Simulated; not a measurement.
# Au2Cr2S4, a composed functional: a self-consistent calculation at fixed positions

Program: an electronic-structure code (development build), plane waves with its own PAW datasets. The cell is strained, with displaced atoms. It was generated, and needn't be a real material.

## Input

Lengths are in Å, energies in eV and positions fractional. Keys for the starting density, mixing and convergence are left out.

```yaml
crystal:
  lattice:
    - [5.055829, 3.029075, -0.164399]
    - [-1.758832, 3.156477, 0.07759]
    - [1.436695, 1.050237, 7.015717]
  atoms:
    - { symbol: Au, position: [0.177082, 0.042684, 0.503179] }
    - { symbol: Au, position: [0.647981, 0.504019, 0.493272] }
    - { symbol: Cr, position: [0.151904, 0.520961, 0.980319] }
    - { symbol: Cr, position: [0.676157, 0.998117, 0.009794] }
    - { symbol: S, position: [0.052805, 0.056709, 0.81911] }
    - { symbol: S, position: [0.523979, 0.523307, 0.78597] }
    - { symbol: S, position: [0.280615, 0.99872, 0.174745] }
    - { symbol: S, position: [0.801476, 0.499573, 0.160566] }
kpoints:
  mp_grid: { grid: [3, 5, 3], shift: [0.5, 0.0, 0.5] }
magnetization:
  spin_polarized: false
scf:
  occupations: { method: fermi_dirac }
  lower_state_search: "off"
hamiltonian:
  pseudopotentials: { kind: paw }
  xc:
    exchange: { pbe: { weight: 1.0, kappa: 0.696, mu: 0.1209 } }
    correlation: pbesol
basis:
  ecutwfc: 420
```

## Result

- Free energy: -36235.3916 eV per cell, -4529.4240 eV per atom (its zero depends on the PAW datasets)
- Energy extrapolated to zero smearing: -36235.2114 eV per cell
- Valence electrons: 90
- k-points at the start of the run: 23
- Spin: not polarised

Electrons near each atom are the smooth valence density's integral over a sphere (radii in Å: Au 1.40, Cr 1.40, S 1.32). The spheres may overlap, only waves up to 11 Å⁻¹ are summed, and the values aren't ionic charges.

| Atom | Electrons |
|---|---|
| Au 1 | 17.91 |
| Au 2 | 18.03 |
| Cr 3 | 13.78 |
| Cr 4 | 13.45 |
| S 5 | 5.63 |
| S 6 | 5.63 |
| S 7 | 5.41 |
| S 8 | 5.61 |

Long-wave Fourier components of the smooth valence density, as its integral over the cell times exp(-iG·r), in electrons:

| h k l | d, Å | Re | Im |
|---|---|---|---|
| 0 0 1 | 7.057 | -0.61 | 1.16 |
| 1 0 0 | 5.753 | -0.56 | -1.63 |
| 1 0 1 | 5.024 | 8.08 | 3.08 |
| 1 0 -1 | 4.050 | 1.89 | 1.31 |
| 0 1 0 | 3.609 | -0.57 | -2.38 |
| 0 0 2 | 3.529 | 38.3 | 0.12 |
| 1 0 2 | 3.348 | 2.58 | 2.02 |
| 0 1 1 | 3.274 | 1.28 | 2.54 |
| 0 1 -1 | 3.156 | 0.35 | 5.45 |
| 1 1 0 | 3.085 | 3.61 | -12.2 |
| 1 -1 0 | 3.030 | 8.40 | -7.60 |
| 1 1 1 | 3.003 | -19.6 | 38.9 |
| 2 0 1 | 2.892 | 5.25 | 11.8 |
| 2 0 0 | 2.877 | -18.4 | -35.3 |

This state isn't known to be the ground state.
